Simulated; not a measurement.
# Tm2Si2P, r2SCAN: a self-consistent calculation at fixed positions

Program: an electronic-structure code (development build), plane waves with its own PAW datasets. The cell is a known structure type with other elements put in, at an estimated volume. It was generated, and needn't be a real material.

## Input

Lengths are in Å, energies in eV and positions fractional. Keys for the starting density, mixing and convergence are left out.

```yaml
crystal:
  lattice:
    - [0.0, 0.0, 4.059716]
    - [4.307334, -2.923016, 2.029858]
    - [4.307334, 2.923016, -2.029858]
  atoms:
    - { symbol: Tm, position: [0.5, 0.71287, 0.71287] }
    - { symbol: Tm, position: [0.5, 0.28713, 0.28713] }
    - { symbol: Si, position: [0.7899, 0.7101, 0.2899] }
    - { symbol: Si, position: [0.2101, 0.2899, 0.7101] }
    - { symbol: P, position: [0.0, 0.0, 0.0] }
kpoints:
  mp_grid: { grid: [5, 4, 4], shift: [0.5, 0.5, 0.5] }
magnetization:
  spin_polarized: false
scf:
  occupations: { method: fermi_dirac, width: 0.0416 }
  lower_state_search: standard
hamiltonian:
  pseudopotentials: { kind: paw }
  xc: r2scan
basis:
  ecutwfc: 500
```

## Result

- Free energy: -27883.9302 eV per cell, -5576.7860 eV per atom (its zero depends on the PAW datasets)
- Energy extrapolated to zero smearing: -27883.8365 eV per cell
- Valence electrons: 59
- k-points at the start of the run: 26
- Spin: not polarised

Electrons near each atom are the smooth valence density's integral over a sphere (radii in Å: Tm 1.40, Si 1.40, P 1.39). The spheres may overlap, only waves up to 11 Å⁻¹ are summed, and the values aren't ionic charges.

| Atom | Electrons |
|---|---|
| Tm 1 | 20.90 |
| Tm 2 | 20.90 |
| Si 3 | 3.40 |
| Si 4 | 3.40 |
| P 5 | 4.40 |

Long-wave Fourier components of the smooth valence density, as its integral over the cell times exp(-iG·r), in electrons:

| h k l | d, Å | Re | Im |
|---|---|---|---|
| 0 0 1 | 4.837 | -6.86 | 0.00 |
| 0 1 0 | 4.837 | -6.86 | 0.00 |
| 0 1 1 | 4.307 | -25.8 | 0.00 |
| 1 0 -1 | 3.672 | 7.08 | 0.00 |
| 1 1 0 | 3.672 | 7.08 | 0.00 |
| 1 0 0 | 3.334 | -30.5 | 0.00 |
| 1 1 -1 | 3.334 | -30.4 | 0.00 |
| 0 1 -1 | 2.923 | 31.0 | 0.00 |
| 1 0 -2 | 2.637 | 27.6 | 0.00 |
| 1 1 1 | 2.637 | 27.6 | 0.00 |
| 1 2 0 | 2.637 | 27.6 | 0.00 |
| 1 -1 -1 | 2.637 | 27.6 | 0.00 |
| 0 1 2 | 2.577 | 19.2 | 0.00 |
| 0 2 1 | 2.577 | 19.2 | 0.00 |

This state isn't known to be the ground state.
